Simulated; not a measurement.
# Cu2Cl4Ca4O4, PBE +U: a self-consistent calculation at fixed positions

Program: an electronic-structure code (development build), plane waves with its own PAW datasets. The cell matches entry 1550295 of the Crystallography Open Database, at 1.033 times its volume per atom.

## Input

Lengths are in Å, energies in eV and positions fractional. Keys for the starting density, mixing and convergence are left out.

```yaml
crystal:
  lattice:
    - [-1.95502451, 1.95502451, 7.59775697]
    - [1.95502451, -1.95502451, 7.59775697]
    - [3.91004902, 3.91004902, -15.19551394]
  atoms:
    - { symbol: Cu, position: [0.5, 0.5, 0.0], spin: 1.0 }
    - { symbol: Cu, position: [0.5, 0.5, 0.5], spin: -1.0 }
    - { symbol: Cl, position: [0.31738, 0.31738, 0.0], spin: 0.0 }
    - { symbol: Cl, position: [0.31738, 0.31738, 0.5], spin: 0.0 }
    - { symbol: Cl, position: [0.68262, 0.68262, 0.0], spin: 0.0 }
    - { symbol: Cl, position: [0.68262, 0.68262, 0.5], spin: 0.0 }
    - { symbol: Ca, position: [0.10434, 0.10434, 0.0], spin: 0.0 }
    - { symbol: Ca, position: [0.10434, 0.10434, 0.5], spin: 0.0 }
    - { symbol: Ca, position: [0.89566, 0.89566, 0.0], spin: 0.0 }
    - { symbol: Ca, position: [0.89566, 0.89566, 0.5], spin: 0.0 }
    - { symbol: O, position: [0.5, 0.0, 0.25], spin: 0.0 }
    - { symbol: O, position: [0.5, 0.0, 0.75], spin: 0.0 }
    - { symbol: O, position: [0.0, 0.5, 0.25], spin: 0.0 }
    - { symbol: O, position: [0.0, 0.5, 0.75], spin: 0.0 }
kpoints:
  mp_grid: { grid: [5, 5, 3], shift: [0.0, 0.0, 0.5] }
magnetization:
  spin_polarized: true
scf:
  occupations: { method: fermi_dirac }
hamiltonian:
  pseudopotentials: { kind: paw }
  xc: pbe
  hubbard: { projectors: atomic, sites: [{ species: Cu, l: d, u_eff: 1.98 }] }
basis:
  ecutwfc: 420
```

## Result

- Free energy: -27123.3872 eV per cell, -1937.3848 eV per atom (its zero depends on the PAW datasets)
- Energy extrapolated to zero smearing: -27123.3703 eV per cell
- Valence electrons: 130
- k-points at the start of the run: 24
- Spin: collinear
- Total spin moment of the cell: about 0.0 μB

Electrons near each atom are the smooth valence density's integral over a sphere (radii in Å: Cu 1.40, Cl 1.28, Ca 1.40, O 0.95). The spheres may overlap, only waves up to 11 Å⁻¹ are summed, and the values aren't ionic charges. The spin moments are the program's own, from other spheres that don't overlap.

| Atom | Electrons | Spin moment, μB |
|---|---|---|
| Cu 1 | 19.14 | 0.30 |
| Cu 2 | 19.14 | -0.30 |
| Cl 3 | 6.24 | -0.01 |
| Cl 4 | 6.24 | 0.01 |
| Cl 5 | 6.24 | -0.01 |
| Cl 6 | 6.24 | 0.01 |
| Ca 7 | 8.44 | 0.00 |
| Ca 8 | 8.44 | 0.00 |
| Ca 9 | 8.44 | 0.00 |
| Ca 10 | 8.44 | 0.00 |
| O 11 | 5.67 | 0.00 |
| O 12 | 5.67 | 0.00 |
| O 13 | 5.67 | 0.00 |
| O 14 | 5.67 | 0.00 |

Long-wave Fourier components of the smooth valence density, as its integral over the cell times exp(-iG·r), in electrons:

| h k l | d, Å | Re | Im |
|---|---|---|---|
| 1 1 -2 | 7.598 | 51.7 | 0.00 |
| 2 2 -4 | 3.799 | 26.8 | 0.00 |
| 1 0 0 | 3.787 | -18.1 | 0.00 |
| 1 0 -2 | 3.787 | -18.1 | 0.00 |
| 0 1 0 | 3.787 | -18.1 | 0.00 |
| 0 1 -2 | 3.787 | -18.1 | 0.00 |
| 2 1 -2 | 3.095 | -23.9 | 0.00 |
| 2 1 -4 | 3.095 | -23.9 | 0.00 |
| 1 2 -2 | 3.095 | -23.9 | 0.00 |
| 1 2 -4 | 3.095 | -23.9 | 0.00 |
| 1 -1 0 | 2.765 | 44.2 | 0.00 |
| 0 0 2 | 2.765 | 44.2 | 0.00 |
| 2 0 -2 | 2.598 | 8.55 | 0.00 |
| 1 1 0 | 2.598 | 8.55 | 0.00 |

This state isn't known to be the ground state.
